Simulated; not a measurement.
# F6KYCs2, a composed functional: a self-consistent calculation at fixed positions

Program: an electronic-structure code (development build), plane waves with its own PAW datasets. The cell is a slab in vacuum. It was generated, and needn't be a real material.

## Input

Lengths are in Å, energies in eV and positions fractional. Keys for the starting density, mixing and convergence are left out.

```yaml
crystal:
  lattice:
    - [6.729024, 0.0, 0.0]
    - [3.37051, 5.835283, 0.0]
    - [0.0, 0.0, 13.67687]
  atoms:
    - { symbol: F, position: [0.27794, 0.276928, 0.060112] }
    - { symbol: F, position: [0.970619, 0.429412, 0.24615] }
    - { symbol: F, position: [0.979039, 0.968524, 0.241565] }
    - { symbol: F, position: [0.273288, 0.82671, 0.056339] }
    - { symbol: F, position: [0.413621, 0.982005, 0.238014] }
    - { symbol: F, position: [0.835738, 0.269705, 0.058505] }
    - { symbol: K, position: [0.783509, 0.7748, 0.356734] }
    - { symbol: "Y", position: [0.12515, 0.136516, 0.151227] }
    - { symbol: Cs, position: [0.482628, 0.448837, 0.259801] }
    - { symbol: Cs, position: [0.804899, 0.789128, 0.054899] }
kpoints:
  mp_grid: { grid: [3, 3, 1], shift: [0.0, 0.0, 0.0] }
magnetization:
  spin_polarized: false
scf:
  occupations: { method: fermi_dirac }
  lower_state_search: "off"
hamiltonian:
  pseudopotentials: { kind: paw }
  xc: { exchange: pbe, correlation: pbe }
basis:
  ecutwfc: 420
```

## Result

- Free energy: -21592.3921 eV per cell, -2159.2392 eV per atom (its zero depends on the PAW datasets)
- Energy extrapolated to zero smearing: -21592.3921 eV per cell
- Valence electrons: 80
- k-points at the start of the run: 5
- Spin: not polarised

Electrons near each atom are the smooth valence density's integral over a sphere (radii in Å: F 0.96, K 1.40, Y 1.40, Cs 1.40). The spheres may overlap, only waves up to 11 Å⁻¹ are summed, and the values aren't ionic charges.

| Atom | Electrons |
|---|---|
| F 1 | 6.69 |
| F 2 | 6.72 |
| F 3 | 6.69 |
| F 4 | 6.67 |
| F 5 | 6.73 |
| F 6 | 6.70 |
| K 7 | 7.81 |
| Y 8 | 9.24 |
| Cs 9 | 6.66 |
| Cs 10 | 6.67 |

Long-wave Fourier components of the smooth valence density, as its integral over the cell times exp(-iG·r), in electrons:

| h k l | d, Å | Re | Im |
|---|---|---|---|
| 0 0 1 | 13.677 | 29.3 | -54.9 |
| 0 0 2 | 6.838 | -11.4 | -20.5 |
| 0 1 0 | 5.835 | 10.6 | -3.28 |
| 1 1 0 | 5.832 | -6.79 | -11.4 |
| 1 0 0 | 5.827 | 12.2 | -2.58 |
| 0 1 1 | 5.367 | 2.94 | -16.5 |
| 0 1 -1 | 5.367 | 8.83 | -1.45 |
| 1 1 1 | 5.365 | -6.06 | -4.14 |
| 1 1 -1 | 5.365 | 11.5 | -13.8 |
| 1 0 1 | 5.361 | 3.98 | -18.0 |
| 1 0 -1 | 5.361 | 7.86 | -0.91 |
| 0 0 3 | 4.559 | 8.91 | -2.38 |
| 0 1 2 | 4.439 | -14.7 | -5.41 |
| 0 1 -2 | 4.439 | 11.0 | 8.50 |

This state isn't known to be the ground state.
